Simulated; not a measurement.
# Sc6Os2C8, a composed functional: a self-consistent calculation at fixed positions

Program: an electronic-structure code (development build), plane waves with its own PAW datasets. The cell matches entry 4302612 of the Crystallography Open Database, at 1.025 times its volume per atom.

## Input

Lengths are in Å, energies in eV and positions fractional. Keys for the starting density, mixing and convergence are left out.

```yaml
crystal:
  lattice:
    - [0.0, 4.522977, 0.0]
    - [6.450808, -2.261489, 0.0]
    - [1.743871, 0.0, -6.477499]
  atoms:
    - { symbol: Sc, position: [0.5, 0.0, 0.0] }
    - { symbol: Sc, position: [0.5, 0.0, 0.5] }
    - { symbol: Sc, position: [0.18996, 0.37992, 0.9041] }
    - { symbol: Sc, position: [0.81004, 0.62008, 0.0959] }
    - { symbol: Sc, position: [0.19208, 0.38416, 0.4024] }
    - { symbol: Sc, position: [0.80792, 0.61584, 0.5976] }
    - { symbol: Os, position: [0.99968, 0.99936, 0.7379] }
    - { symbol: Os, position: [0.00032, 0.00064, 0.2621] }
    - { symbol: C, position: [0.7906, 0.2568, 0.685] }
    - { symbol: C, position: [0.5338, 0.7432, 0.315] }
    - { symbol: C, position: [0.2094, 0.7432, 0.315] }
    - { symbol: C, position: [0.4662, 0.2568, 0.685] }
    - { symbol: C, position: [0.5326, 0.7414, 0.814] }
    - { symbol: C, position: [0.7912, 0.2586, 0.186] }
    - { symbol: C, position: [0.4674, 0.2586, 0.186] }
    - { symbol: C, position: [0.2088, 0.7414, 0.814] }
kpoints:
  mp_grid: { grid: [4, 3, 3], shift: [0.0, 0.5, 0.5] }
magnetization:
  spin_polarized: false
scf:
  occupations: { method: fermi_dirac }
  lower_state_search: "off"
hamiltonian:
  pseudopotentials: { kind: paw }
  xc:
    exchange: { pbe: { weight: 1.0, kappa: 1.063, mu: 0.2311 } }
    correlation: pbe
basis:
  ecutwfc: 420
```

## Result

- Free energy: -37689.5658 eV per cell, -2355.5979 eV per atom (its zero depends on the PAW datasets)
- Energy extrapolated to zero smearing: -37689.5007 eV per cell
- Valence electrons: 130
- k-points at the start of the run: 19
- Spin: not polarised

Electrons near each atom are the smooth valence density's integral over a sphere (radii in Å: Sc 1.40, Os 1.40, C 1.06). The spheres may overlap, only waves up to 11 Å⁻¹ are summed, and the values aren't ionic charges.

| Atom | Electrons |
|---|---|
| Sc 1 | 9.92 |
| Sc 2 | 10.02 |
| Sc 3 | 9.83 |
| Sc 4 | 9.83 |
| Sc 5 | 9.86 |
| Sc 6 | 9.86 |
| Os 7 | 15.07 |
| Os 8 | 15.07 |
| C 9 | 4.09 |
| C 10 | 4.09 |
| C 11 | 4.09 |
| C 12 | 4.09 |
| C 13 | 4.09 |
| C 14 | 4.09 |
| C 15 | 4.09 |
| C 16 | 4.09 |

Long-wave Fourier components of the smooth valence density, as its integral over the cell times exp(-iG·r), in electrons:

| h k l | d, Å | Re | Im |
|---|---|---|---|
| 0 0 1 | 6.478 | -2.11 | 0.00 |
| 0 1 0 | 6.229 | 17.5 | 0.00 |
| 0 1 1 | 5.218 | -1.91 | 0.00 |
| 1 0 0 | 4.252 | 10.6 | 0.00 |
| 1 -1 0 | 4.252 | 10.6 | 0.00 |
| 0 1 -1 | 4.000 | -1.62 | 0.00 |
| 1 0 1 | 3.708 | -1.62 | 0.00 |
| 1 -1 -1 | 3.708 | -1.62 | 0.00 |
| 1 0 -1 | 3.418 | -1.19 | 0.00 |
| 1 -1 1 | 3.418 | -1.19 | 0.00 |
| 0 0 2 | 3.239 | -10.4 | 0.00 |
| 0 1 2 | 3.239 | -9.56 | 0.00 |
| 0 2 1 | 3.144 | -1.83 | 0.00 |
| 0 2 0 | 3.115 | 15.0 | 0.00 |

This state isn't known to be the ground state.
